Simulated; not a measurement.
# Dy4In4Te4, LDA: a self-consistent calculation at fixed positions

Program: an electronic-structure code (development build), plane waves with its own PAW datasets. The cell is a known structure type with other elements put in, at an estimated volume. It was generated, and needn't be a real material.

## Input

Lengths are in Å, energies in eV and positions fractional. Keys for the starting density, mixing and convergence are left out.

```yaml
crystal:
  lattice:
    - [7.654534, 0.0, 0.0]
    - [0.0, 4.11021, 0.0]
    - [0.0, 0.0, 10.037876]
  atoms:
    - { symbol: Dy, position: [0.22995, 0.25, 0.34109] }
    - { symbol: Dy, position: [0.27005, 0.75, 0.84109] }
    - { symbol: Dy, position: [0.72995, 0.25, 0.15891] }
    - { symbol: Dy, position: [0.77005, 0.75, 0.65891] }
    - { symbol: In, position: [0.09664, 0.25, 0.03949] }
    - { symbol: In, position: [0.40336, 0.75, 0.53949] }
    - { symbol: In, position: [0.59664, 0.25, 0.46051] }
    - { symbol: In, position: [0.90336, 0.75, 0.96051] }
    - { symbol: Te, position: [0.08512, 0.25, 0.64832] }
    - { symbol: Te, position: [0.41488, 0.75, 0.14832] }
    - { symbol: Te, position: [0.58512, 0.25, 0.85168] }
    - { symbol: Te, position: [0.91488, 0.75, 0.35168] }
kpoints:
  mp_grid: { grid: [3, 5, 2], shift: [0.0, 0.5, 0.5] }
magnetization:
  spin_polarized: false
scf:
  occupations: { method: fermi_dirac }
  lower_state_search: "off"
hamiltonian:
  pseudopotentials: { kind: paw }
  xc: lda
basis:
  ecutwfc: 420
```

## Result

- Free energy: -90695.8867 eV per cell, -7557.9906 eV per atom (its zero depends on the PAW datasets)
- Energy extrapolated to zero smearing: -90694.3453 eV per cell
- Valence electrons: 196
- k-points at the start of the run: 6
- Spin: not polarised

Electrons near each atom are the smooth valence density's integral over a sphere (radii in Å: Dy 1.40, In 1.40, Te 1.40). The spheres may overlap, only waves up to 11 Å⁻¹ are summed, and the values aren't ionic charges.

| Atom | Electrons |
|---|---|
| Dy 1 | 17.95 |
| Dy 2 | 17.95 |
| Dy 3 | 17.95 |
| Dy 4 | 17.95 |
| In 5 | 11.67 |
| In 6 | 11.67 |
| In 7 | 11.67 |
| In 8 | 11.67 |
| Te 9 | 14.18 |
| Te 10 | 14.18 |
| Te 11 | 14.18 |
| Te 12 | 14.18 |

Long-wave Fourier components of the smooth valence density, as its integral over the cell times exp(-iG·r), in electrons:

| h k l | d, Å | Re | Im |
|---|---|---|---|
| 1 0 1 | 6.087 | 2.42 | 0.00 |
| 1 0 -1 | 6.087 | 2.42 | 0.00 |
| 0 0 2 | 5.019 | -5.58 | 0.00 |
| 1 0 2 | 4.197 | 21.9 | 0.00 |
| 1 0 -2 | 4.197 | -21.9 | 0.00 |
| 2 0 0 | 3.827 | -22.4 | 0.00 |
| 0 1 1 | 3.804 | -21.9 | 0.00 |
| 0 1 -1 | 3.804 | 21.9 | 0.00 |
| 2 0 1 | 3.576 | 10.8 | 0.00 |
| 2 0 -1 | 3.576 | -10.8 | 0.00 |
| 1 1 1 | 3.406 | 23.8 | 0.00 |
| 1 1 -1 | 3.406 | 23.8 | 0.00 |
| 1 -1 1 | 3.406 | -23.8 | 0.00 |
| 1 -1 -1 | 3.406 | -23.8 | 0.00 |

This state isn't known to be the ground state.
